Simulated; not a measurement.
# Na2Te, PBE: a self-consistent calculation at fixed positions

Program: an electronic-structure code (development build), plane waves with its own PAW datasets. The cell matches entry 4344367 of the Crystallography Open Database, at 1.032 times its volume per atom.

## Input

Lengths are in Å, energies in eV and positions fractional. Keys for the starting density, mixing and convergence are left out.

```yaml
crystal:
  lattice:
    - [0.0, 3.687938, 3.687938]
    - [3.687938, 0.0, 3.687938]
    - [3.687938, 3.687938, 0.0]
  atoms:
    - { symbol: Na, position: [0.25, 0.25, 0.25] }
    - { symbol: Na, position: [0.75, 0.75, 0.75] }
    - { symbol: Te, position: [0.0, 0.0, 0.0] }
kpoints:
  mp_grid: { grid: [4, 4, 4], shift: [0.0, 0.0, 0.0] }
magnetization:
  spin_polarized: false
scf:
  occupations: { method: fermi_dirac }
  lower_state_search: "off"
hamiltonian:
  pseudopotentials: { kind: paw }
  xc: pbe
basis:
  ecutwfc: 420
```

## Result

- Free energy: -9955.6002 eV per cell, -3318.5334 eV per atom (its zero depends on the PAW datasets)
- Energy extrapolated to zero smearing: -9955.6002 eV per cell
- Valence electrons: 34
- k-points at the start of the run: 8
- Spin: not polarised

Electrons near each atom are the smooth valence density's integral over a sphere (radii in Å: Na 1.40, Te 1.40). The spheres may overlap, only waves up to 11 Å⁻¹ are summed, and the values aren't ionic charges.

| Atom | Electrons |
|---|---|
| Na 1 | 8.23 |
| Na 2 | 8.23 |
| Te 3 | 14.18 |

Long-wave Fourier components of the smooth valence density, as its integral over the cell times exp(-iG·r), in electrons:

| h k l | d, Å | Re | Im |
|---|---|---|---|
| 0 0 1 | 4.258 | 12.2 | 0.00 |
| 0 1 0 | 4.258 | 12.2 | 0.00 |
| 1 0 0 | 4.258 | 12.2 | 0.00 |
| 1 1 1 | 4.258 | 12.2 | 0.00 |
| 0 1 1 | 3.688 | -3.20 | 0.00 |
| 1 0 1 | 3.688 | -3.20 | 0.00 |
| 1 1 0 | 3.688 | -3.20 | 0.00 |
| 1 2 1 | 2.608 | 20.6 | 0.00 |
| 2 1 1 | 2.608 | 20.6 | 0.00 |
| 0 1 -1 | 2.608 | 20.6 | 0.00 |
| 1 0 -1 | 2.608 | 20.6 | 0.00 |
| 1 1 2 | 2.608 | 20.6 | 0.00 |
| 1 -1 0 | 2.608 | 20.6 | 0.00 |
| 0 1 2 | 2.224 | 6.75 | 0.00 |

This state isn't known to be the ground state.
